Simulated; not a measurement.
# Tl3Se3As, PBE: a self-consistent calculation at fixed positions

Program: an electronic-structure code (development build), plane waves with its own PAW datasets. The cell matches entry 1527527 of the Crystallography Open Database, at 1.016 times its volume per atom.

## Input

Lengths are in Å, energies in eV and positions fractional. Keys for the starting density, mixing and convergence are left out.

```yaml
crystal:
  lattice:
    - [4.960762, 2.864094, 2.377014]
    - [-4.960762, 2.864094, 2.377014]
    - [0.0, -5.728198, 2.377014]
  atoms:
    - { symbol: Tl, position: [0.2052, 0.2052, 0.5896] }
    - { symbol: Tl, position: [0.5896, 0.2052, 0.2052] }
    - { symbol: Tl, position: [0.2052, 0.5896, 0.2052] }
    - { symbol: Se, position: [0.6532, 0.6532, 0.0376] }
    - { symbol: Se, position: [0.0376, 0.6532, 0.6532] }
    - { symbol: Se, position: [0.6532, 0.0376, 0.6532] }
    - { symbol: As, position: [0.745, 0.745, 0.745] }
kpoints:
  mp_grid: { grid: [4, 4, 4], shift: [0.5, 0.5, 0.5] }
magnetization:
  spin_polarized: false
scf:
  occupations: { method: fermi_dirac }
  lower_state_search: "off"
hamiltonian:
  pseudopotentials: { kind: paw }
  xc: pbe
basis:
  ecutwfc: 420
```

## Result

- Free energy: -55596.0867 eV per cell, -7942.2981 eV per atom (its zero depends on the PAW datasets)
- Energy extrapolated to zero smearing: -55596.0501 eV per cell
- Valence electrons: 102
- k-points at the start of the run: 10
- Spin: not polarised

Electrons near each atom are the smooth valence density's integral over a sphere (radii in Å: Tl 1.40, Se 1.40, As 1.40). The spheres may overlap, only waves up to 11 Å⁻¹ are summed, and the values aren't ionic charges.

| Atom | Electrons |
|---|---|
| Tl 1 | 11.17 |
| Tl 2 | 11.17 |
| Tl 3 | 11.17 |
| Se 4 | 15.08 |
| Se 5 | 15.08 |
| Se 6 | 15.08 |
| As 7 | 14.51 |

Long-wave Fourier components of the smooth valence density, as its integral over the cell times exp(-iG·r), in electrons:

| h k l | d, Å | Re | Im |
|---|---|---|---|
| 0 1 0 | 5.487 | -5.85 | 18.3 |
| 1 0 0 | 5.487 | -5.85 | 18.3 |
| 0 0 1 | 5.487 | -5.85 | 18.3 |
| 1 -1 0 | 4.961 | 0.85 | 0.00 |
| 0 1 -1 | 4.961 | 0.85 | 0.00 |
| 1 0 -1 | 4.961 | 0.85 | 0.00 |
| 1 1 -1 | 3.680 | 11.4 | 9.69 |
| 1 -1 1 | 3.680 | 11.4 | 9.69 |
| 1 -1 -1 | 3.680 | 11.4 | -9.69 |
| 1 1 0 | 3.293 | -25.1 | 20.4 |
| 0 1 1 | 3.293 | -25.1 | 20.4 |
| 1 0 1 | 3.293 | -25.1 | 20.4 |
| 0 2 -1 | 2.955 | -5.81 | 3.58 |
| 1 -2 0 | 2.955 | -5.81 | -3.58 |

This state isn't known to be the ground state.
